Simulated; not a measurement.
# RbF, PBE: a self-consistent calculation at fixed positions

Program: an electronic-structure code (development build), plane waves with its own PAW datasets. The cell is a known structure type with other elements put in, at an estimated volume. It was generated, and needn't be a real material.

## Input

Lengths are in Å, energies in eV and positions fractional. Keys for the starting density, mixing and convergence are left out.

```yaml
crystal:
  lattice:
    - [0.0, 3.013567, 3.013567]
    - [3.013567, 0.0, 3.013567]
    - [3.013567, 3.013567, 0.0]
  atoms:
    - { symbol: Rb, position: [0.0, 0.0, 0.0] }
    - { symbol: F, position: [0.5, 0.5, 0.5] }
kpoints:
  mp_grid: { grid: [5, 5, 5], shift: [0.0, 0.0, 0.0] }
magnetization:
  spin_polarized: false
scf:
  occupations: { method: fermi_dirac, width: 0.0527 }
  lower_state_search: "off"
hamiltonian:
  pseudopotentials: { kind: paw }
  xc: pbe
basis:
  ecutwfc: 420
```

## Result

- Free energy: -4078.1779 eV per cell, -2039.0890 eV per atom (its zero depends on the PAW datasets)
- Energy extrapolated to zero smearing: -4078.1779 eV per cell
- Valence electrons: 16
- k-points at the start of the run: 10
- Spin: not polarised

Electrons near each atom are the smooth valence density's integral over a sphere (radii in Å: Rb 1.40, F 0.96). The spheres may overlap, only waves up to 11 Å⁻¹ are summed, and the values aren't ionic charges.

| Atom | Electrons |
|---|---|
| Rb 1 | 7.45 |
| F 2 | 6.65 |

Long-wave Fourier components of the smooth valence density, as its integral over the cell times exp(-iG·r), in electrons:

| h k l | d, Å | Re | Im |
|---|---|---|---|
| 0 1 0 | 3.480 | -1.07 | 0.00 |
| 1 0 0 | 3.480 | -1.07 | 0.00 |
| 0 0 1 | 3.480 | -1.07 | 0.00 |
| 1 1 1 | 3.480 | -1.07 | 0.00 |
| 0 1 1 | 3.014 | 9.85 | 0.00 |
| 1 0 1 | 3.014 | 9.85 | 0.00 |
| 1 1 0 | 3.014 | 9.85 | 0.00 |
| 0 1 -1 | 2.131 | 6.44 | 0.00 |
| 1 0 -1 | 2.131 | 6.44 | 0.00 |
| 1 1 2 | 2.131 | 6.44 | 0.00 |
| 1 2 1 | 2.131 | 6.44 | 0.00 |
| 1 -1 0 | 2.131 | 6.44 | 0.00 |
| 2 1 1 | 2.131 | 6.44 | 0.00 |
| 0 2 1 | 1.817 | -2.18 | 0.00 |

This state isn't known to be the ground state.
